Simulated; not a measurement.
# Cl12Au4, LDA: a self-consistent calculation at fixed positions

Program: an electronic-structure code (development build), plane waves with its own PAW datasets. The cell is a known structure type with other elements put in, at an estimated volume. It was generated, and needn't be a real material.

## Input

Lengths are in Å, energies in eV and positions fractional. Keys for the starting density, mixing and convergence are left out.

```yaml
crystal:
  lattice:
    - [7.287506, 0.0, 0.0]
    - [0.0, 8.703201, 0.0]
    - [0.0, 0.0, 5.966823]
  atoms:
    - { symbol: Cl, position: [0.0564, 0.7483, 0.3489] }
    - { symbol: Cl, position: [0.5564, 0.7483, 0.1511] }
    - { symbol: Cl, position: [0.4436, 0.2483, 0.8489] }
    - { symbol: Cl, position: [0.9436, 0.2483, 0.6511] }
    - { symbol: Cl, position: [0.1747, 0.9351, 0.8546] }
    - { symbol: Cl, position: [0.6747, 0.9351, 0.6454] }
    - { symbol: Cl, position: [0.3253, 0.4351, 0.3546] }
    - { symbol: Cl, position: [0.8253, 0.4351, 0.1454] }
    - { symbol: Au, position: [0.9534, 0.75, 0.9772] }
    - { symbol: Au, position: [0.4534, 0.75, 0.5228] }
    - { symbol: Au, position: [0.5466, 0.25, 0.4772] }
    - { symbol: Au, position: [0.0466, 0.25, 0.0228] }
    - { symbol: Cl, position: [0.1766, 0.5652, 0.8545] }
    - { symbol: Cl, position: [0.6766, 0.5652, 0.6455] }
    - { symbol: Cl, position: [0.3234, 0.0652, 0.3545] }
    - { symbol: Cl, position: [0.8234, 0.0652, 0.1455] }
kpoints:
  mp_grid: { grid: [3, 2, 3], shift: [0.5, 0.0, 0.5] }
magnetization:
  spin_polarized: false
scf:
  occupations: { method: fermi_dirac, width: 0.0404 }
  lower_state_search: "off"
hamiltonian:
  pseudopotentials: { kind: paw }
  xc: lda
basis:
  ecutwfc: 420
```

## Result

- Free energy: -63984.1872 eV per cell, -3999.0117 eV per atom (its zero depends on the PAW datasets)
- Energy extrapolated to zero smearing: -63984.1187 eV per cell
- Valence electrons: 160
- k-points at the start of the run: 8
- Spin: not polarised

Electrons near each atom are the smooth valence density's integral over a sphere (radii in Å: Cl 1.28, Au 1.40). The spheres may overlap, only waves up to 11 Å⁻¹ are summed, and the values aren't ionic charges.

| Atom | Electrons |
|---|---|
| Cl 1 | 6.09 |
| Cl 2 | 6.09 |
| Cl 3 | 6.09 |
| Cl 4 | 6.09 |
| Cl 5 | 6.05 |
| Cl 6 | 6.05 |
| Cl 7 | 6.05 |
| Cl 8 | 6.05 |
| Au 9 | 17.66 |
| Au 10 | 17.66 |
| Au 11 | 17.66 |
| Au 12 | 17.66 |
| Cl 13 | 6.05 |
| Cl 14 | 6.05 |
| Cl 15 | 6.05 |
| Cl 16 | 6.05 |

Long-wave Fourier components of the smooth valence density, as its integral over the cell times exp(-iG·r), in electrons:

| h k l | d, Å | Re | Im |
|---|---|---|---|
| 0 1 1 | 4.921 | -4.74 | 0.19 |
| 0 1 -1 | 4.921 | 4.74 | -0.19 |
| 1 0 1 | 4.617 | 57.0 | 0.00 |
| 1 0 -1 | 4.617 | 57.0 | 0.00 |
| 0 2 0 | 4.352 | -51.3 | -0.47 |
| 1 1 1 | 4.078 | -11.7 | 0.00 |
| 1 1 -1 | 4.078 | -11.7 | 0.00 |
| 1 -1 1 | 4.078 | 11.7 | 0.00 |
| 1 -1 -1 | 4.078 | 11.7 | 0.00 |
| 2 0 0 | 3.644 | 37.5 | 0.00 |
| 2 1 0 | 3.361 | -7.52 | -0.10 |
| 2 -1 0 | 3.361 | 7.52 | -0.10 |
| 1 2 1 | 3.167 | -32.4 | 0.23 |
| 1 2 -1 | 3.167 | -32.4 | 0.23 |

This state isn't known to be the ground state.
